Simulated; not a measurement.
# AlTi6C4, a composed functional: a self-consistent calculation at fixed positions

Program: an electronic-structure code (development build), plane waves with its own PAW datasets. The system is an isolated atom, molecule or cluster in a periodic box.

## Input

Lengths are in Å, energies in eV and positions fractional. Keys for the starting density, mixing and convergence are left out.

```yaml
crystal:
  lattice:
    - [15.330292, 0.0, 0.0]
    - [0.0, 14.273424, 0.0]
    - [0.0, 0.0, 15.408688]
  atoms:
    - { symbol: Al, position: [0.525672642, 0.552831326, 0.613232894] }
    - { symbol: Ti, position: [0.543829197, 0.505959626, 0.455964981], spin: 1 }
    - { symbol: C, position: [0.422835951, 0.508670949, 0.418670214] }
    - { symbol: Ti, position: [0.375428044, 0.521936478, 0.539427876], spin: 1 }
    - { symbol: C, position: [0.379658119, 0.379344276, 0.547575311] }
    - { symbol: Ti, position: [0.4996782, 0.369036898, 0.590123293], spin: 1 }
    - { symbol: Ti, position: [0.426618725, 0.644711952, 0.399393304], spin: 1 }
    - { symbol: C, position: [0.587073202, 0.5015163, 0.32911154] }
    - { symbol: C, position: [0.550935096, 0.36365595, 0.465172605] }
    - { symbol: Ti, position: [0.330794558, 0.391720847, 0.67088846], spin: 1 }
    - { symbol: Ti, position: [0.669205442, 0.355288048, 0.507978289], spin: 1 }
kpoints:
  mp_grid: { grid: [1, 1, 1], shift: [0.0, 0.0, 0.0] }
magnetization:
  spin_polarized: true
scf:
  occupations: { method: fermi_dirac }
hamiltonian:
  pseudopotentials: { kind: paw }
  xc: { exchange: r2scan, correlation: pbe }
basis:
  ecutwfc: 500
```

## Result

- Free energy: -16548.4189 eV per cell, -1504.4017 eV per atom (its zero depends on the PAW datasets)
- Energy extrapolated to zero smearing: -16548.3922 eV per cell
- Valence electrons: 91
- k-points at the start of the run: 1
- Spin: collinear
- Total spin moment of the cell: about 3.0 μB

Electrons near each atom are the smooth valence density's integral over a sphere (radii in Å: Al 1.40, Ti 1.40, C 1.06). The spheres may overlap, only waves up to 11 Å⁻¹ are summed, and the values aren't ionic charges. The spin moments are the program's own, from other spheres that don't overlap.

| Atom | Electrons | Spin moment, μB |
|---|---|---|
| Al 1 | 1.96 | -0.05 |
| Ti 2 | 11.43 | -0.15 |
| C 3 | 3.82 | -0.11 |
| Ti 4 | 11.12 | -0.17 |
| C 5 | 3.74 | -0.10 |
| Ti 6 | 11.10 | -0.14 |
| Ti 7 | 10.85 | 1.04 |
| C 8 | 3.20 | -1.35 |
| C 9 | 3.75 | -0.11 |
| Ti 10 | 10.79 | 1.22 |
| Ti 11 | 10.87 | 0.98 |

Long-wave Fourier components of the smooth valence density, as its integral over the cell times exp(-iG·r), in electrons:

| h k l | d, Å | Re | Im |
|---|---|---|---|
| 0 0 1 | 15.409 | -74.3 | 6.44 |
| 1 0 0 | 15.330 | -69.7 | -11.0 |
| 0 1 0 | 14.273 | -70.7 | -18.4 |
| 1 0 1 | 10.868 | 67.3 | 4.18 |
| 1 0 -1 | 10.868 | 48.0 | 7.02 |
| 0 1 1 | 10.471 | 73.1 | 10.7 |
| 0 1 -1 | 10.471 | 42.2 | 19.1 |
| 1 1 0 | 10.447 | 60.0 | 20.6 |
| 1 -1 0 | 10.447 | 49.4 | -0.52 |
| 1 1 1 | 8.647 | -72.5 | -22.4 |
| 1 1 -1 | 8.647 | -33.0 | -7.96 |
| 1 -1 1 | 8.647 | -34.9 | 10.7 |
| 1 -1 -1 | 8.647 | -40.4 | -5.23 |
| 0 0 2 | 7.704 | 38.7 | -5.72 |

This state isn't known to be the ground state.
